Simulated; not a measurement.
# Zr2In2Au3, a composed functional: a self-consistent calculation at fixed positions

Program: an electronic-structure code (development build), plane waves with its own PAW datasets. The cell is a crystal's, with a point defect. It was generated, and needn't be a real material.

## Input

Lengths are in Å, energies in eV and positions fractional. Keys for the starting density, mixing and convergence are left out.

```yaml
crystal:
  lattice:
    - [-3.436077, 0.023286, 3.418348]
    - [3.417684, 0.003528, 3.399955]
    - [-0.019759, 6.873939, 0.026814]
  atoms:
    - { symbol: Zr, position: [0.034677, 0.002871, 0.475665] }
    - { symbol: Zr, position: [0.496593, 0.517999, 0.009749] }
    - { symbol: In, position: [0.956322, 0.048042, 0.960052] }
    - { symbol: In, position: [0.533395, 0.426587, 0.528235] }
    - { symbol: Au, position: [0.517289, 0.028324, 0.749166] }
    - { symbol: Au, position: [0.987743, 0.544009, 0.745136] }
    - { symbol: Au, position: [0.568412, 0.041468, 0.246785] }
kpoints:
  mp_grid: { grid: [4, 4, 3], shift: [0.0, 0.0, 0.0] }
magnetization:
  spin_polarized: false
scf:
  occupations: { method: tetrahedron }
  lower_state_search: "off"
hamiltonian:
  pseudopotentials: { kind: paw }
  xc: { exchange: r2scan, correlation: pbe }
basis:
  ecutwfc: 500
```

## Result

- Free energy: -59098.2675 eV per cell, -8442.6096 eV per atom (its zero depends on the PAW datasets)
- Valence electrons: 107
- k-points at the start of the run: 26
- Spin: not polarised

Electrons near each atom are the smooth valence density's integral over a sphere (radii in Å: Zr 1.40, In 1.40, Au 1.40). The spheres may overlap, only waves up to 11 Å⁻¹ are summed, and the values aren't ionic charges.

| Atom | Electrons |
|---|---|
| Zr 1 | 9.78 |
| Zr 2 | 9.75 |
| In 3 | 11.56 |
| In 4 | 11.63 |
| Au 5 | 18.08 |
| Au 6 | 17.96 |
| Au 7 | 18.00 |

Long-wave Fourier components of the smooth valence density, as its integral over the cell times exp(-iG·r), in electrons:

| h k l | d, Å | Re | Im |
|---|---|---|---|
| 0 0 1 | 6.874 | -0.35 | 19.9 |
| 1 0 0 | 4.847 | -14.5 | 12.3 |
| 0 1 0 | 4.821 | 16.1 | -9.32 |
| 1 0 1 | 3.979 | 4.13 | 15.1 |
| 0 1 1 | 3.950 | -1.29 | -11.2 |
| 0 1 -1 | 3.944 | 5.93 | 15.6 |
| 1 0 -1 | 3.943 | -0.08 | -10.8 |
| 0 0 2 | 3.437 | -10.8 | 0.87 |
| 1 -1 0 | 3.427 | -11.3 | -4.35 |
| 1 1 0 | 3.409 | -5.70 | 14.2 |
| 1 -1 1 | 3.074 | 7.31 | 0.93 |
| 1 1 1 | 3.064 | 1.81 | -13.2 |
| 1 -1 -1 | 3.060 | -6.08 | 20.8 |
| 1 1 -1 | 3.045 | -0.71 | 10.7 |

This state isn't known to be the ground state.
